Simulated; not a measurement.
# HgC4F6, r2SCAN: a self-consistent calculation at fixed positions

Program: an electronic-structure code (development build), plane waves with its own PAW datasets. The cell is disordered. It was generated, and needn't be a real material.

## Input

Lengths are in Å, energies in eV and positions fractional. Keys for the starting density, mixing and convergence are left out.

```yaml
crystal:
  lattice:
    - [4.855722, -0.529018, 0.861637]
    - [-0.045015, 6.672714, 0.154259]
    - [0.776319, 0.712174, 5.262625]
  atoms:
    - { symbol: Hg, position: [0.532742, 0.366207, 0.738711] }
    - { symbol: C, position: [0.253374, 0.009358, 0.196073] }
    - { symbol: C, position: [0.914145, 0.223444, 0.051931] }
    - { symbol: F, position: [0.143816, 0.688534, 0.495299] }
    - { symbol: F, position: [0.290245, 0.986987, 0.634369] }
    - { symbol: C, position: [0.49083, 0.77681, 0.89721] }
    - { symbol: C, position: [0.712071, 0.53927, 0.15878] }
    - { symbol: F, position: [0.918267, 0.883864, 0.984497] }
    - { symbol: F, position: [0.674225, 0.909378, 0.382311] }
    - { symbol: F, position: [0.909928, 0.089266, 0.580704] }
    - { symbol: F, position: [0.166462, 0.491328, 0.196209] }
kpoints:
  mp_grid: { grid: [4, 3, 4], shift: [0.5, 0.0, 0.0] }
magnetization:
  spin_polarized: false
scf:
  occupations: { method: gaussian, width: 0.0847 }
  lower_state_search: "off"
hamiltonian:
  pseudopotentials: { kind: paw }
  xc: r2scan
basis:
  ecutwfc: 500
```

## Result

- Free energy: -19652.1444 eV per cell, -1786.5586 eV per atom (its zero depends on the PAW datasets)
- Energy extrapolated to zero smearing: -19652.1280 eV per cell
- Valence electrons: 78
- k-points at the start of the run: 24
- Spin: not polarised

Electrons near each atom are the smooth valence density's integral over a sphere (radii in Å: Hg 1.40, C 1.06, F 0.96). The spheres may overlap, only waves up to 11 Å⁻¹ are summed, and the values aren't ionic charges.

| Atom | Electrons |
|---|---|
| Hg 1 | 18.22 |
| C 2 | 2.66 |
| C 3 | 2.74 |
| F 4 | 6.48 |
| F 5 | 6.46 |
| C 6 | 2.68 |
| C 7 | 2.75 |
| F 8 | 6.48 |
| F 9 | 6.46 |
| F 10 | 6.49 |
| F 11 | 6.50 |

Long-wave Fourier components of the smooth valence density, as its integral over the cell times exp(-iG·r), in electrons:

| h k l | d, Å | Re | Im |
|---|---|---|---|
| 0 1 0 | 6.505 | 3.07 | -1.68 |
| 0 0 1 | 5.023 | -6.01 | 9.91 |
| 1 0 0 | 4.670 | -3.28 | 0.07 |
| 0 1 1 | 4.419 | 5.75 | -1.55 |
| 1 0 1 | 4.146 | -0.08 | -11.2 |
| 1 -1 0 | 4.129 | 5.90 | -4.76 |
| 0 1 -1 | 3.644 | -18.0 | -0.97 |
| 1 1 0 | 3.529 | 13.7 | 12.2 |
| 1 1 1 | 3.523 | -3.60 | 16.8 |
| 1 -1 1 | 3.471 | 25.9 | 8.14 |
| 0 2 0 | 3.252 | 10.9 | 15.0 |
| 0 2 1 | 3.014 | -11.4 | 1.51 |
| 1 0 -1 | 2.978 | 2.90 | 16.4 |
| 1 -1 -1 | 2.968 | -9.15 | -8.38 |

This state isn't known to be the ground state.
